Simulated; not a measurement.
# NbN, PBE with spin-orbit coupling: a self-consistent calculation at fixed positions

Program: an electronic-structure code (development build), plane waves with its own PAW datasets. The cell matches entry 1539262 of the Crystallography Open Database, at 0.993 times its volume per atom.

## Input

Lengths are in Å, energies in eV and positions fractional. Keys for the starting density, mixing and convergence are left out.

```yaml
crystal:
  lattice:
    - [1.466568, 2.540166, 0.0]
    - [-1.466568, 2.540166, 0.0]
    - [0.0, 0.0, 2.783486]
  atoms:
    - { symbol: Nb, position: [0.3333, 0.3334, 0.5], spin: 1, spin_axis: [0.0, 0.0, 1.0] }
    - { symbol: "N", position: [0.0, 0.0, 0.0] }
kpoints:
  mp_grid: { grid: [7, 7, 6], shift: [0.0, 0.0, 0.0] }
magnetization:
  noncollinear: true
  spin_orbit: true
scf:
  occupations: { method: gaussian, width: 0.2567 }
hamiltonian:
  pseudopotentials: { kind: paw_fr }
  xc: pbe
basis:
  ecutwfc: 420
```

## Result

- Free energy: -4939.4783 eV per cell, -2469.7391 eV per atom (its zero depends on the PAW datasets)
- Energy extrapolated to zero smearing: -4939.4733 eV per cell
- Valence electrons: 18
- k-points at the start of the run: 112
- Spin: spinor wavefunctions, with every site's spin moment under 0.01 μB

Electrons near each atom are the smooth valence density's integral over a sphere (radii in Å: Nb 1.40, N 1.02). The spheres may overlap, only waves up to 11 Å⁻¹ are summed, and the values aren't ionic charges.

| Atom | Electrons |
|---|---|
| Nb 1 | 11.96 |
| N 2 | 5.08 |

Long-wave Fourier components of the smooth valence density, as its integral over the cell times exp(-iG·r), in electrons:

| h k l | d, Å | Re | Im |
|---|---|---|---|
| 0 0 1 | 2.784 | -3.10 | 0.00 |
| 0 1 0 | 2.540 | 0.13 | -4.74 |
| 1 0 0 | 2.540 | 0.13 | -4.74 |
| 1 1 0 | 2.540 | 0.13 | 4.74 |
| 0 1 1 | 1.876 | 3.49 | 2.78 |
| 0 1 -1 | 1.876 | 3.49 | 2.78 |
| 1 0 1 | 1.876 | 3.49 | 2.78 |
| 1 0 -1 | 1.876 | 3.49 | 2.78 |
| 1 1 1 | 1.876 | 3.49 | -2.78 |
| 1 1 -1 | 1.876 | 3.49 | -2.78 |
| 1 -1 0 | 1.467 | 2.68 | 0.00 |
| 1 2 0 | 1.467 | 2.68 | 0.00 |
| 2 1 0 | 1.467 | 2.68 | 0.00 |
| 0 0 2 | 1.392 | 2.26 | 0.00 |

This state isn't known to be the ground state.
